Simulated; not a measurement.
# AlBi2Te2, r2SCAN: a self-consistent calculation at fixed positions

Program: an electronic-structure code (development build), plane waves with its own PAW datasets. The cell is a known structure type with other elements put in, at an estimated volume. It was generated, and needn't be a real material.

## Input

Lengths are in Å, energies in eV and positions fractional. Keys for the starting density, mixing and convergence are left out.

```yaml
crystal:
  lattice:
    - [0.881488, -4.117031, 0.0]
    - [0.881488, -1.964147, -3.618302]
    - [9.173657, 4.117031, 0.0]
  atoms:
    - { symbol: Al, position: [0.0, 0.0, 0.0] }
    - { symbol: Bi, position: [0.784, 0.608, 0.176] }
    - { symbol: Bi, position: [0.216, 0.392, 0.824] }
    - { symbol: Te, position: [0.576, 0.212, 0.364] }
    - { symbol: Te, position: [0.424, 0.788, 0.636] }
kpoints:
  mp_grid: { grid: [5, 5, 2], shift: [0.5, 0.0, 0.5] }
magnetization:
  spin_polarized: false
scf:
  occupations: { method: fermi_dirac }
  lower_state_search: "off"
hamiltonian:
  pseudopotentials: { kind: paw }
  xc: r2scan
basis:
  ecutwfc: 500
```

## Result

- Free energy: -39351.1631 eV per cell, -7870.2326 eV per atom (its zero depends on the PAW datasets)
- Energy extrapolated to zero smearing: -39351.0979 eV per cell
- Valence electrons: 65
- k-points at the start of the run: 15
- Spin: not polarised

Electrons near each atom are the smooth valence density's integral over a sphere (radii in Å: Al 1.40, Bi 1.40, Te 1.40). The spheres may overlap, only waves up to 11 Å⁻¹ are summed, and the values aren't ionic charges.

| Atom | Electrons |
|---|---|
| Al 1 | 1.92 |
| Bi 2 | 12.83 |
| Bi 3 | 12.83 |
| Te 4 | 14.02 |
| Te 5 | 14.02 |

Long-wave Fourier components of the smooth valence density, as its integral over the cell times exp(-iG·r), in electrons:

| h k l | d, Å | Re | Im |
|---|---|---|---|
| 0 0 1 | 9.757 | -4.74 | 0.00 |
| 0 0 2 | 4.878 | -15.5 | 0.00 |
| 0 1 0 | 3.618 | -8.58 | 0.00 |
| 1 1 0 | 3.618 | -8.58 | 0.00 |
| 1 0 -1 | 3.618 | -8.60 | 0.00 |
| 0 1 1 | 3.538 | -14.2 | 0.00 |
| 1 0 0 | 3.538 | -14.2 | 0.00 |
| 1 1 -1 | 3.538 | -14.2 | 0.00 |
| 0 1 -1 | 3.264 | -3.33 | 0.00 |
| 1 0 -2 | 3.264 | -3.36 | 0.00 |
| 1 1 1 | 3.264 | -3.33 | 0.00 |
| 0 0 3 | 3.252 | 0.57 | 0.00 |
| 0 1 2 | 3.095 | 34.1 | 0.00 |
| 1 1 -2 | 3.095 | 34.1 | 0.00 |

This state isn't known to be the ground state.
